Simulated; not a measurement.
# Ag5Si4, r2SCAN: a self-consistent calculation at fixed positions

Program: an electronic-structure code (development build), plane waves with its own PAW datasets. The cell is a known structure type with other elements put in, at an estimated volume. It was generated, and needn't be a real material.

## Input

Lengths are in Å, energies in eV and positions fractional. Keys for the starting density, mixing and convergence are left out.

```yaml
crystal:
  lattice:
    - [0.0, 0.0, 3.349069]
    - [4.8384, -4.8384, 1.674534]
    - [4.8384, 4.8384, -1.674534]
  atoms:
    - { symbol: Ag, position: [0.0, 0.0, 0.0] }
    - { symbol: Ag, position: [0.31212, 0.05866, 0.6829] }
    - { symbol: Ag, position: [0.37078, 0.3171, 0.05866] }
    - { symbol: Ag, position: [0.68788, 0.94134, 0.3171] }
    - { symbol: Ag, position: [0.62922, 0.6829, 0.94134] }
    - { symbol: Si, position: [0.05161, 0.24427, 0.34749] }
    - { symbol: Si, position: [0.29588, 0.65251, 0.24427] }
    - { symbol: Si, position: [0.94839, 0.75573, 0.65251] }
    - { symbol: Si, position: [0.70412, 0.34749, 0.75573] }
kpoints:
  mp_grid: { grid: [6, 3, 3], shift: [0.5, 0.5, 0.5] }
magnetization:
  spin_polarized: false
scf:
  occupations: { method: gaussian, width: 0.0329 }
  lower_state_search: "off"
hamiltonian:
  pseudopotentials: { kind: paw }
  xc: r2scan
basis:
  ecutwfc: 500
```

## Result

- Free energy: -40570.6841 eV per cell, -4507.8538 eV per atom (its zero depends on the PAW datasets)
- Energy extrapolated to zero smearing: -40570.6819 eV per cell
- Valence electrons: 111
- k-points at the start of the run: 27
- Spin: not polarised

Electrons near each atom are the smooth valence density's integral over a sphere (radii in Å: Ag 1.40, Si 1.40). The spheres may overlap, only waves up to 11 Å⁻¹ are summed, and the values aren't ionic charges.

| Atom | Electrons |
|---|---|
| Ag 1 | 18.27 |
| Ag 2 | 18.27 |
| Ag 3 | 18.27 |
| Ag 4 | 18.27 |
| Ag 5 | 18.27 |
| Si 6 | 3.09 |
| Si 7 | 3.09 |
| Si 8 | 3.09 |
| Si 9 | 3.09 |

Long-wave Fourier components of the smooth valence density, as its integral over the cell times exp(-iG·r), in electrons:

| h k l | d, Å | Re | Im |
|---|---|---|---|
| 0 0 1 | 6.843 | 32.2 | 0.00 |
| 0 1 0 | 6.843 | 32.2 | 0.00 |
| 0 1 -1 | 4.838 | -8.58 | 0.00 |
| 0 1 1 | 4.838 | -8.59 | 0.00 |
| 0 0 2 | 3.421 | 12.1 | 0.00 |
| 0 2 0 | 3.421 | 12.1 | 0.00 |
| 1 0 0 | 3.165 | -13.3 | 0.00 |
| 1 0 -1 | 3.165 | -13.3 | 0.00 |
| 1 1 -1 | 3.165 | -13.3 | 0.00 |
| 1 1 0 | 3.165 | -13.3 | 0.00 |
| 0 1 -2 | 3.060 | 10.8 | 0.00 |
| 0 1 2 | 3.060 | -30.1 | 0.00 |
| 0 2 -1 | 3.060 | -30.1 | 0.00 |
| 0 2 1 | 3.060 | 10.8 | 0.00 |

This state isn't known to be the ground state.
